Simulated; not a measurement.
# Cd2P2S6, PBE: a self-consistent calculation at fixed positions

Program: an electronic-structure code (development build), plane waves with its own PAW datasets. The cell matches entry 2101404 of the Crystallography Open Database, at 0.991 times its volume per atom.

## Input

Lengths are in Å, energies in eV and positions fractional. Keys for the starting density, mixing and convergence are left out.

```yaml
crystal:
  lattice:
    - [3.102202, 5.37317, 0.0]
    - [-3.102202, 5.37317, 0.0]
    - [-3.102202, 1.791053, 6.476216]
  atoms:
    - { symbol: Cd, position: [0.3291, 0.3418, 0.9873] }
    - { symbol: Cd, position: [0.67128, 0.65744, 0.01394] }
    - { symbol: P, position: [0.0567, 0.8866, 0.17] }
    - { symbol: P, position: [0.9424, 0.1152, 0.8271] }
    - { symbol: S, position: [0.7651, 0.1362, 0.2603] }
    - { symbol: S, position: [0.0987, 0.5048, 0.2603] }
    - { symbol: S, position: [0.3965, 0.8384, 0.2603] }
    - { symbol: S, position: [0.2303, 0.8648, 0.7413] }
    - { symbol: S, position: [0.9049, 0.489, 0.7413] }
    - { symbol: S, position: [0.6061, 0.1636, 0.7413] }
kpoints:
  mp_grid: { grid: [4, 4, 3], shift: [0.0, 0.0, 0.5] }
magnetization:
  spin_polarized: false
scf:
  occupations: { method: fermi_dirac, width: 0.0723 }
  lower_state_search: "off"
hamiltonian:
  pseudopotentials: { kind: paw }
  xc: pbe
basis:
  ecutwfc: 420
```

## Result

- Free energy: -23436.6086 eV per cell, -2343.6609 eV per atom (its zero depends on the PAW datasets)
- Energy extrapolated to zero smearing: -23436.6086 eV per cell
- Valence electrons: 86
- k-points at the start of the run: 26
- Spin: not polarised

Electrons near each atom are the smooth valence density's integral over a sphere (radii in Å: Cd 1.40, P 1.39, S 1.32). The spheres may overlap, only waves up to 11 Å⁻¹ are summed, and the values aren't ionic charges.

| Atom | Electrons |
|---|---|
| Cd 1 | 18.67 |
| Cd 2 | 18.65 |
| P 3 | 5.46 |
| P 4 | 5.60 |
| S 5 | 5.42 |
| S 6 | 5.42 |
| S 7 | 5.42 |
| S 8 | 5.46 |
| S 9 | 5.45 |
| S 10 | 5.45 |

Long-wave Fourier components of the smooth valence density, as its integral over the cell times exp(-iG·r), in electrons:

| h k l | d, Å | Re | Im |
|---|---|---|---|
| 0 0 1 | 6.476 | 37.8 | -0.10 |
| 1 1 0 | 5.179 | -8.66 | -0.03 |
| 0 1 1 | 5.179 | -8.65 | 0.04 |
| 1 0 0 | 5.179 | -8.66 | 0.03 |
| 0 1 0 | 4.702 | -11.9 | -0.29 |
| 1 0 -1 | 4.702 | -11.9 | -0.30 |
| 1 1 1 | 4.702 | -11.9 | 0.30 |
| 1 1 -1 | 3.603 | -12.6 | -0.26 |
| 0 1 2 | 3.603 | -12.6 | 0.26 |
| 1 0 1 | 3.603 | -12.6 | 0.26 |
| 0 0 2 | 3.238 | 8.36 | -0.08 |
| 0 1 -1 | 3.149 | -18.7 | -0.10 |
| 1 0 -2 | 3.149 | -18.7 | -0.10 |
| 1 1 2 | 3.149 | -18.7 | 0.10 |

This state isn't known to be the ground state.
